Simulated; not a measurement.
# I2O2Br2, Hartree-Fock: a self-consistent calculation at fixed positions

Program: an electronic-structure code (development build), plane waves with its own PAW datasets. The cell is a known structure type with other elements put in, at an estimated volume. It was generated, and needn't be a real material.

## Input

Lengths are in Å, energies in eV and positions fractional. Keys for the starting density, mixing and convergence are left out.

```yaml
crystal:
  lattice:
    - [4.578365, 0.0, 0.0]
    - [0.0, 3.830514, 0.0]
    - [0.0, 0.0, 9.908136]
  atoms:
    - { symbol: I, position: [0.25, 0.25, 0.102] }
    - { symbol: I, position: [0.75, 0.75, 0.898] }
    - { symbol: O, position: [0.25, 0.75, 0.965] }
    - { symbol: O, position: [0.75, 0.25, 0.035] }
    - { symbol: Br, position: [0.25, 0.75, 0.32] }
    - { symbol: Br, position: [0.75, 0.25, 0.68] }
kpoints:
  mp_grid: { grid: [3, 4, 1], shift: [0, 0, 0] }
magnetization:
  spin_polarized: false
scf:
  occupations: { method: fermi_dirac }
hamiltonian:
  pseudopotentials: { kind: paw }
  xc: hf
basis:
  ecutwfc: 420
```

## Result

The hybrid ran on the mesh above. Its free energy and density were then corrected to a 4×5×2 mesh, by adding the change that a PBE run showed between the two meshes.

- Free energy: -21488.6971 eV per cell, -3581.4495 eV per atom (its zero depends on the PAW datasets)
- Valence electrons: 60
- k-points at the start of the run: 6
- Spin: not polarised

Electrons near each atom are the smooth valence density's integral over a sphere (radii in Å: I 1.40, O 0.95, Br 1.40). The spheres may overlap, only waves up to 11 Å⁻¹ are summed, and the values aren't ionic charges.

| Atom | Electrons |
|---|---|
| I 1 | 14.65 |
| I 2 | 14.65 |
| O 3 | 5.57 |
| O 4 | 5.57 |
| Br 5 | 6.04 |
| Br 6 | 6.04 |

Long-wave Fourier components of the smooth valence density, as its integral over the cell times exp(-iG·r), in electrons:

| h k l | d, Å | Re | Im |
|---|---|---|---|
| 0 0 1 | 9.908 | 31.2 | 0.00 |
| 0 0 2 | 4.954 | 10.9 | 0.00 |
| 1 0 1 | 4.156 | -20.3 | 0.00 |
| 1 0 -1 | 4.156 | 20.3 | 0.00 |
| 0 1 1 | 3.573 | -8.83 | 0.00 |
| 0 1 -1 | 3.573 | 8.83 | 0.00 |
| 1 0 2 | 3.362 | -11.2 | 0.00 |
| 1 0 -2 | 3.362 | 11.2 | 0.00 |
| 0 0 3 | 3.303 | 6.92 | 0.00 |
| 0 1 2 | 3.030 | -27.4 | 0.00 |
| 0 1 -2 | 3.030 | 27.4 | 0.00 |
| 1 1 0 | 2.938 | -5.56 | 0.00 |
| 1 -1 0 | 2.938 | 5.56 | 0.00 |
| 1 1 1 | 2.817 | -8.92 | 0.00 |

This state isn't known to be the ground state.
